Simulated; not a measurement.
# Bi2Cu2O6, r2SCAN: a self-consistent calculation at fixed positions

Program: an electronic-structure code (development build), plane waves with its own PAW datasets. The cell is a known structure type with other elements put in, at an estimated volume. It was generated, and needn't be a real material.

## Input

Lengths are in Å, energies in eV and positions fractional. Keys for the starting density, mixing and convergence are left out.

```yaml
crystal:
  lattice:
    - [5.68584976, 0.0, 0.0]
    - [-2.84292539, 4.92409773, 0.0]
    - [-2.84292539, 1.64136591, 4.71558979]
  atoms:
    - { symbol: Bi, position: [0.0, 0.0, 0.0] }
    - { symbol: Bi, position: [0.5, 0.5, 0.5] }
    - { symbol: Cu, position: [0.22067, 0.77933, 0.66201] }
    - { symbol: Cu, position: [0.72067, 0.27933, 0.16201] }
    - { symbol: O, position: [0.40026, 0.06504, 0.85768] }
    - { symbol: O, position: [0.93496, 0.47754, 0.85768] }
    - { symbol: O, position: [0.52246, 0.59974, 0.85768] }
    - { symbol: O, position: [0.43496, 0.09974, 0.35768] }
    - { symbol: O, position: [0.02246, 0.56504, 0.35768] }
    - { symbol: O, position: [0.90026, 0.97754, 0.35768] }
kpoints:
  mp_grid: { grid: [4, 4, 4], shift: [0.0, 0.0, 0.5] }
magnetization:
  spin_polarized: false
scf:
  occupations: { method: fermi_dirac, width: 0.0367 }
  lower_state_search: "off"
hamiltonian:
  pseudopotentials: { kind: paw }
  xc: r2scan
basis:
  ecutwfc: 500
```

## Result

- Free energy: -41488.7523 eV per cell, -4148.8752 eV per atom (its zero depends on the PAW datasets)
- Energy extrapolated to zero smearing: -41488.7415 eV per cell
- Valence electrons: 104
- k-points at the start of the run: 10
- Spin: not polarised

Electrons near each atom are the smooth valence density's integral over a sphere (radii in Å: Bi 1.40, Cu 1.40, O 0.95). The spheres may overlap, only waves up to 11 Å⁻¹ are summed, and the values aren't ionic charges.

| Atom | Electrons |
|---|---|
| Bi 1 | 12.52 |
| Bi 2 | 12.52 |
| Cu 3 | 18.75 |
| Cu 4 | 18.75 |
| O 5 | 5.59 |
| O 6 | 5.59 |
| O 7 | 5.59 |
| O 8 | 5.59 |
| O 9 | 5.59 |
| O 10 | 5.59 |

Long-wave Fourier components of the smooth valence density, as its integral over the cell times exp(-iG·r), in electrons:

| h k l | d, Å | Re | Im |
|---|---|---|---|
| 0 1 1 | 4.041 | -15.9 | -18.3 |
| 1 0 -1 | 4.041 | -15.9 | 18.3 |
| 1 -1 0 | 4.041 | -15.9 | -18.3 |
| 0 1 -1 | 2.873 | 31.3 | -12.8 |
| 1 0 1 | 2.873 | 31.3 | 12.8 |
| 1 -1 -2 | 2.873 | 31.3 | -12.8 |
| 1 1 0 | 2.843 | 33.3 | 0.00 |
| 1 -2 -1 | 2.843 | 33.3 | 0.00 |
| 2 -1 -1 | 2.843 | 33.3 | 0.00 |
| 1 -2 0 | 2.435 | 8.49 | -6.78 |
| 1 1 -1 | 2.435 | -8.49 | -6.78 |
| 1 1 1 | 2.435 | 8.49 | -6.78 |
| 1 -2 -2 | 2.435 | -8.49 | -6.78 |
| 2 -1 0 | 2.435 | -8.49 | 6.78 |

This state isn't known to be the ground state.
